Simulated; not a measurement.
# SnPtTi, r2SCAN: a self-consistent calculation at fixed positions

Program: an electronic-structure code (development build), plane waves with its own PAW datasets. The cell is a crystal's, with a point defect. It was generated, and needn't be a real material.

## Input

Lengths are in Å, energies in eV and positions fractional. Keys for the starting density, mixing and convergence are left out.

```yaml
crystal:
  lattice:
    - [-0.021588, 3.033188, 3.015262]
    - [3.033352, -0.015805, 3.009478]
    - [3.064884, 3.058938, -0.047338]
  atoms:
    - { symbol: Sn, position: [0.504832, 0.501554, 0.504939] }
    - { symbol: Pt, position: [0.006129, 0.986026, 0.003817] }
    - { symbol: Ti, position: [0.240325, 0.249157, 0.236178] }
kpoints:
  mp_grid: { grid: [5, 5, 5], shift: [0.5, 0.5, 0.0] }
magnetization:
  spin_polarized: true
  magnetic_field: -9.43
scf:
  occupations: { method: fermi_dirac }
hamiltonian:
  pseudopotentials: { kind: paw }
  xc: r2scan
basis:
  ecutwfc: 500
```

## Result

- Free energy: -21080.6785 eV per cell, -7026.8928 eV per atom (its zero depends on the PAW datasets)
- Energy extrapolated to zero smearing: -21080.6466 eV per cell
- Valence electrons: 44
- k-points at the start of the run: 63
- Spin: collinear, with every site's spin moment under 0.01 μB

Electrons near each atom are the smooth valence density's integral over a sphere (radii in Å: Sn 1.40, Pt 1.40, Ti 1.40). The spheres may overlap, only waves up to 11 Å⁻¹ are summed, and the values aren't ionic charges.

| Atom | Electrons |
|---|---|
| Sn 1 | 12.52 |
| Pt 2 | 17.09 |
| Ti 3 | 11.24 |

Long-wave Fourier components of the smooth valence density, as the integral over the cell of the density times exp(-iG·r), in electrons:

| h k l | d, Å | Re | Im |
|---|---|---|---|
| 0 0 1 | 3.562 | 3.89 | -8.19 |
| 1 0 0 | 3.522 | 3.64 | -8.33 |
| 0 1 0 | 3.513 | 3.13 | -6.95 |
| 1 1 1 | 3.489 | 1.89 | 8.95 |
| 0 1 1 | 3.060 | 12.0 | -0.32 |
| 1 0 1 | 3.054 | 12.0 | -2.32 |
| 1 1 0 | 3.035 | 11.9 | -0.28 |
| 1 0 -1 | 2.174 | 18.4 | -0.24 |
| 0 1 -1 | 2.168 | 18.3 | 0.50 |
| 1 1 2 | 2.165 | 18.2 | 0.67 |
| 1 -1 0 | 2.158 | 18.2 | -0.74 |
| 2 1 1 | 2.138 | 17.9 | 0.43 |
| 1 2 1 | 2.136 | 17.9 | 1.16 |
| 0 1 2 | 1.856 | 0.06 | 4.78 |

This state isn't known to be the ground state.
